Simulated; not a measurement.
# Eu2S4Si4, r2SCAN: a self-consistent calculation at fixed positions

Program: an electronic-structure code (development build), plane waves with its own PAW datasets. The cell is a known structure type with other elements put in, at an estimated volume. It was generated, and needn't be a real material.

## Input

Lengths are in Å, energies in eV and positions fractional. Keys for the starting density, mixing and convergence are left out.

```yaml
crystal:
  lattice:
    - [4.47144939, 0.0, 0.0]
    - [0.0, 4.47144939, 0.0]
    - [0.0, 0.0, 10.32379293]
  atoms:
    - { symbol: Eu, position: [0.0, 0.5, 0.2515] }
    - { symbol: Eu, position: [0.5, 0.0, 0.7485] }
    - { symbol: S, position: [0.0, 0.0, 0.0] }
    - { symbol: S, position: [0.5, 0.5, 0.0] }
    - { symbol: S, position: [0.0, 0.5, 0.6221] }
    - { symbol: S, position: [0.5, 0.0, 0.3779] }
    - { symbol: Si, position: [0.0, 0.5, 0.8665] }
    - { symbol: Si, position: [0.5, 0.0, 0.1335] }
    - { symbol: Si, position: [0.0, 0.0, 0.5] }
    - { symbol: Si, position: [0.5, 0.5, 0.5] }
kpoints:
  mp_grid: { grid: [4, 4, 2], shift: [0.0, 0.0, 0.0] }
magnetization:
  spin_polarized: false
scf:
  occupations: { method: fermi_dirac }
  lower_state_search: standard
hamiltonian:
  pseudopotentials: { kind: paw }
  xc: r2scan
basis:
  ecutwfc: 500
```

## Result

- Free energy: -23724.0116 eV per cell, -2372.4012 eV per atom (its zero depends on the PAW datasets)
- Energy extrapolated to zero smearing: -23723.7815 eV per cell
- Valence electrons: 74
- k-points at the start of the run: 20 (the crystal's symmetry wasn't imposed)
- Spin: not polarised

Electrons near each atom are the smooth valence density's integral over a sphere (radii in Å: Eu 1.40, S 1.32, Si 1.40). The spheres may overlap, only waves up to 11 Å⁻¹ are summed, and the values aren't ionic charges.

| Atom | Electrons |
|---|---|
| Eu 1 | 14.66 |
| Eu 2 | 14.66 |
| S 3 | 5.28 |
| S 4 | 5.28 |
| S 5 | 5.32 |
| S 6 | 5.32 |
| Si 7 | 3.04 |
| Si 8 | 3.04 |
| Si 9 | 3.12 |
| Si 10 | 3.12 |

Long-wave Fourier components of the smooth valence density, as its integral over the cell times exp(-iG·r), in electrons:

| h k l | d, Å | Re | Im |
|---|---|---|---|
| 0 0 1 | 10.324 | 0.47 | 0.00 |
| 0 0 2 | 5.162 | -12.8 | 0.00 |
| 0 1 1 | 4.103 | 0.00 | 15.8 |
| 0 1 -1 | 4.103 | -0.01 | -15.8 |
| 1 0 1 | 4.103 | 0.00 | -15.8 |
| 1 0 -1 | 4.103 | -0.01 | 15.8 |
| 0 0 3 | 3.441 | 6.13 | 0.00 |
| 0 1 2 | 3.380 | 0.00 | 3.00 |
| 0 1 -2 | 3.380 | 0.00 | -3.00 |
| 1 0 2 | 3.380 | 0.00 | -3.00 |
| 1 0 -2 | 3.380 | 0.00 | 3.00 |
| 1 1 0 | 3.162 | -19.9 | 0.00 |
| 1 -1 0 | 3.162 | -19.9 | -0.01 |
| 1 1 1 | 3.023 | 5.81 | 0.00 |

This state isn't known to be the ground state.
